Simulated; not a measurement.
# Ga4InGe4Ni2, PBE: a self-consistent calculation at fixed positions

Program: an electronic-structure code (development build), plane waves with its own PAW datasets. The cell is a known structure type with other elements put in, then strained and with its atoms displaced. It was generated, and needn't be a real material.

## Input

Lengths are in Å, energies in eV and positions fractional. Keys for the starting density, mixing and convergence are left out.

```yaml
crystal:
  lattice:
    - [-0.021566, 3.930087, 0.002152]
    - [7.284006, -2.004471, 0.013312]
    - [2.084051, -0.01476, -6.202003]
  atoms:
    - { symbol: Ga, position: [0.471479, 0.823661, 0.388772] }
    - { symbol: Ga, position: [0.59516, 0.168615, 0.595591] }
    - { symbol: Ga, position: [0.362939, 0.704076, 0.945078] }
    - { symbol: Ga, position: [0.683358, 0.314374, 0.055742] }
    - { symbol: In, position: [0.996225, 0.004448, 0.992063] }
    - { symbol: Ge, position: [0.196453, 0.389142, 0.722787] }
    - { symbol: Ge, position: [0.780625, 0.613975, 0.25673] }
    - { symbol: Ge, position: [0.07623, 0.13536, 0.345898] }
    - { symbol: Ge, position: [0.970149, 0.888089, 0.664086] }
    - { symbol: Ni, position: [0.192125, 0.439008, 0.35064] }
    - { symbol: Ni, position: [0.771664, 0.54264, 0.646136] }
kpoints:
  mp_grid: { grid: [5, 3, 3], shift: [0.5, 0.5, 0.5] }
magnetization:
  spin_polarized: false
scf:
  occupations: { method: fermi_dirac }
  lower_state_search: "off"
hamiltonian:
  pseudopotentials: { kind: paw }
  xc: pbe
basis:
  ecutwfc: 420
```

## Result

- Free energy: -49586.8024 eV per cell, -4507.8911 eV per atom (its zero depends on the PAW datasets)
- Energy extrapolated to zero smearing: -49586.7181 eV per cell
- Valence electrons: 157
- k-points at the start of the run: 23
- Spin: not polarised

Electrons near each atom are the smooth valence density's integral over a sphere (radii in Å: Ga 1.40, In 1.40, Ge 1.40, Ni 1.38). The spheres may overlap, only waves up to 11 Å⁻¹ are summed, and the values aren't ionic charges.

| Atom | Electrons |
|---|---|
| Ga 1 | 11.98 |
| Ga 2 | 12.07 |
| Ga 3 | 11.92 |
| Ga 4 | 11.88 |
| In 5 | 11.64 |
| Ge 6 | 13.25 |
| Ge 7 | 13.21 |
| Ge 8 | 13.34 |
| Ge 9 | 13.24 |
| Ni 10 | 18.02 |
| Ni 11 | 17.92 |

Long-wave Fourier components of the smooth valence density, as its integral over the cell times exp(-iG·r), in electrons:

| h k l | d, Å | Re | Im |
|---|---|---|---|
| 0 1 0 | 6.899 | -18.8 | -2.60 |
| 0 0 1 | 6.206 | -21.8 | -0.36 |
| 0 1 1 | 5.574 | 4.09 | 5.57 |
| 0 1 -1 | 4.024 | 7.66 | 1.70 |
| 1 -1 0 | 3.790 | 12.6 | 4.61 |
| 1 0 0 | 3.770 | 13.2 | 3.95 |
| 0 2 1 | 3.526 | -21.1 | 5.21 |
| 0 2 0 | 3.449 | 9.15 | 3.28 |
| 1 -1 -1 | 3.369 | -17.6 | -0.78 |
| 1 0 1 | 3.351 | -9.46 | 1.84 |
| 0 1 2 | 3.240 | 13.3 | 1.71 |
| 1 -1 1 | 3.115 | 10.3 | -2.29 |
| 1 0 -1 | 3.106 | 3.80 | -0.48 |
| 0 0 2 | 3.103 | -8.33 | -0.90 |

This state isn't known to be the ground state.
